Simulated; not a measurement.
# Ca8O8, PBE +U: a self-consistent calculation at fixed positions

Program: an electronic-structure code (development build), plane waves with its own PAW datasets. The cell is a crystal's, with a point defect. It was generated, and needn't be a real material.

## Input

Lengths are in Å, energies in eV and positions fractional. Keys for the starting density, mixing and convergence are left out.

```yaml
crystal:
  lattice:
    - [0.0, 4.86375052, 4.86375052]
    - [4.86375052, 0.0, 4.86375052]
    - [4.86375052, 4.86375052, 0.0]
  atoms:
    - { symbol: Ca, position: [0.0, 0.0, 0.0] }
    - { symbol: Ca, position: [0.010724458, 0.010724458, 0.489275542] }
    - { symbol: Ca, position: [0.010724458, 0.489275542, 0.010724458] }
    - { symbol: Ca, position: [0.010724458, 0.489275542, 0.489275542] }
    - { symbol: Ca, position: [0.489275542, 0.010724458, 0.010724458] }
    - { symbol: Ca, position: [0.489275542, 0.010724458, 0.489275542] }
    - { symbol: Ca, position: [0.489275542, 0.489275542, 0.010724458] }
    - { symbol: Ca, position: [0.5, 0.5, 0.5] }
    - { symbol: O, position: [0.25, 0.25, 0.25] }
    - { symbol: O, position: [0.25, 0.25, 0.75] }
    - { symbol: O, position: [0.25, 0.75, 0.25] }
    - { symbol: O, position: [0.25, 0.75, 0.75] }
    - { symbol: O, position: [0.75, 0.25, 0.25] }
    - { symbol: O, position: [0.75, 0.25, 0.75] }
    - { symbol: O, position: [0.75, 0.75, 0.25] }
    - { symbol: O, position: [0.75, 0.75, 0.75], spin: 1.0 }
kpoints:
  mp_grid: { grid: [3, 3, 3], shift: [0.0, 0.0, 0.0] }
magnetization:
  spin_polarized: true
scf:
  occupations: { method: gaussian, width: 0.0128 }
hamiltonian:
  pseudopotentials: { kind: paw }
  xc: pbe
  hubbard:
    projectors: all-electron-ortho-atomic
    sites: [{ species: O, l: p, u_eff: 7.62 }]
basis:
  ecutwfc: 420
total_charge: 1
```

## Result

- Free energy: -19094.6873 eV per cell, -1193.4180 eV per atom (its zero depends on the PAW datasets)
- Energy extrapolated to zero smearing: -19094.6873 eV per cell
- Valence electrons: 127
- k-points at the start of the run: 14 (the crystal's symmetry wasn't imposed)
- Spin: collinear
- Total spin moment of the cell: about 1.0 μB

Electrons near each atom are the smooth valence density's integral over a sphere (radii in Å: Ca 1.40, O 0.95). The spheres may overlap, only waves up to 11 Å⁻¹ are summed, and the values aren't ionic charges. The spin moments are the program's own, from other spheres that don't overlap.

| Atom | Electrons | Spin moment, μB |
|---|---|---|
| Ca 1 | 8.53 | 0.00 |
| Ca 2 | 8.52 | 0.00 |
| Ca 3 | 8.53 | 0.00 |
| Ca 4 | 8.52 | 0.00 |
| Ca 5 | 8.52 | 0.00 |
| Ca 6 | 8.53 | 0.00 |
| Ca 7 | 8.52 | 0.00 |
| Ca 8 | 8.53 | 0.00 |
| O 9 | 5.81 | 0.00 |
| O 10 | 5.74 | 0.00 |
| O 11 | 5.74 | 0.01 |
| O 12 | 5.74 | 0.00 |
| O 13 | 5.74 | 0.00 |
| O 14 | 5.74 | 0.00 |
| O 15 | 5.74 | 0.00 |
| O 16 | 5.46 | 0.89 |

Long-wave Fourier components of the smooth valence density, as its integral over the cell times exp(-iG·r), in electrons:

| h k l | d, Å | Re | Im |
|---|---|---|---|
| 0 0 1 | 5.616 | 0.00 | -3.49 |
| 0 1 0 | 5.616 | 0.00 | -3.56 |
| 1 0 0 | 5.616 | 0.00 | -3.49 |
| 1 1 1 | 5.616 | 0.00 | 3.56 |
| 0 1 1 | 4.864 | 0.30 | 0.00 |
| 1 0 1 | 4.864 | 0.38 | 0.00 |
| 1 1 0 | 4.864 | 0.30 | 0.00 |
| 0 1 -1 | 3.439 | -0.10 | 0.00 |
| 1 0 -1 | 3.439 | 0.09 | 0.00 |
| 1 1 2 | 3.439 | -0.10 | 0.00 |
| 1 2 1 | 3.439 | -0.17 | 0.00 |
| 1 -1 0 | 3.439 | -0.10 | 0.00 |
| 2 1 1 | 3.439 | -0.10 | 0.00 |
| 0 1 2 | 2.933 | 0.00 | -0.59 |

This state isn't known to be the ground state.
